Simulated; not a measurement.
# Pd2Ca, r2SCAN0: a self-consistent calculation at fixed positions

Program: an electronic-structure code (development build), plane waves with its own PAW datasets. The cell matches entry 1542006 of the Crystallography Open Database, at 1.014 times its volume per atom.

## Input

Lengths are in Å, energies in eV and positions fractional. Keys for the starting density, mixing and convergence are left out.

```yaml
crystal:
  lattice:
    - [-2.0830865, 2.0830865, 4.8503215]
    - [2.0830865, -2.0830865, 4.8503215]
    - [2.0830865, 2.0830865, -4.8503215]
  atoms:
    - { symbol: Pd, position: [0.75, 0.25, 0.5], spin: 1.0 }
    - { symbol: Pd, position: [0.25, 0.75, 0.5], spin: -1.0 }
    - { symbol: Ca, position: [0.0, 0.0, 0.0] }
kpoints:
  mp_grid: { grid: [3, 3, 4], shift: [0, 0, 0] }
magnetization:
  spin_polarized: true
scf:
  occupations: { method: methfessel_paxton, width: 0.0655 }
hamiltonian:
  pseudopotentials: { kind: paw }
  xc: r2scan0
basis:
  ecutwfc: 500
```

## Result

The hybrid ran on the mesh above. Its free energy and density were then corrected to a 5×5×6 mesh, by adding the change that an r2SCAN run showed between the two meshes.

- Free energy: -15791.1767 eV per cell, -5263.7256 eV per atom (its zero depends on the PAW datasets)
- Valence electrons: 46
- k-points at the start of the run: 14
- Spin: collinear
- Total spin moment of the cell: about 0.1 μB

Electrons near each atom are the smooth valence density's integral over a sphere (radii in Å: Pd 1.40, Ca 1.40). The spheres may overlap, only waves up to 11 Å⁻¹ are summed, and the values aren't ionic charges. The spin moments are the program's own, from other spheres that don't overlap.

| Atom | Electrons | Spin moment, μB |
|---|---|---|
| Pd 1 | 17.15 | 0.02 |
| Pd 2 | 17.15 | 0.02 |
| Ca 3 | 8.27 | 0.01 |

Long-wave Fourier components of the smooth valence density, as the integral over the cell of the density times exp(-iG·r), in electrons:

| h k l | d, Å | Re | Im |
|---|---|---|---|
| 1 1 -1 | 4.850 | -23.0 | 0.00 |
| 0 1 0 | 3.828 | 6.56 | 0.00 |
| 0 1 -1 | 3.828 | 6.58 | 0.00 |
| 1 0 0 | 3.828 | 6.56 | 0.00 |
| 1 0 -1 | 3.828 | 6.58 | 0.00 |
| 0 0 1 | 2.946 | -17.6 | 0.00 |
| 1 -1 0 | 2.946 | -17.6 | 0.00 |
| 1 2 -2 | 2.554 | 4.78 | 0.00 |
| 1 2 -1 | 2.554 | 4.79 | 0.00 |
| 2 1 -2 | 2.554 | 4.78 | 0.00 |
| 2 1 -1 | 2.554 | 4.79 | 0.00 |
| 0 2 -1 | 2.518 | 24.8 | 0.00 |
| 1 1 0 | 2.518 | 24.7 | 0.00 |
| 1 1 -2 | 2.518 | 24.7 | 0.00 |

This state isn't known to be the ground state. The atoms' spin moments are those before the correction to the finer mesh.
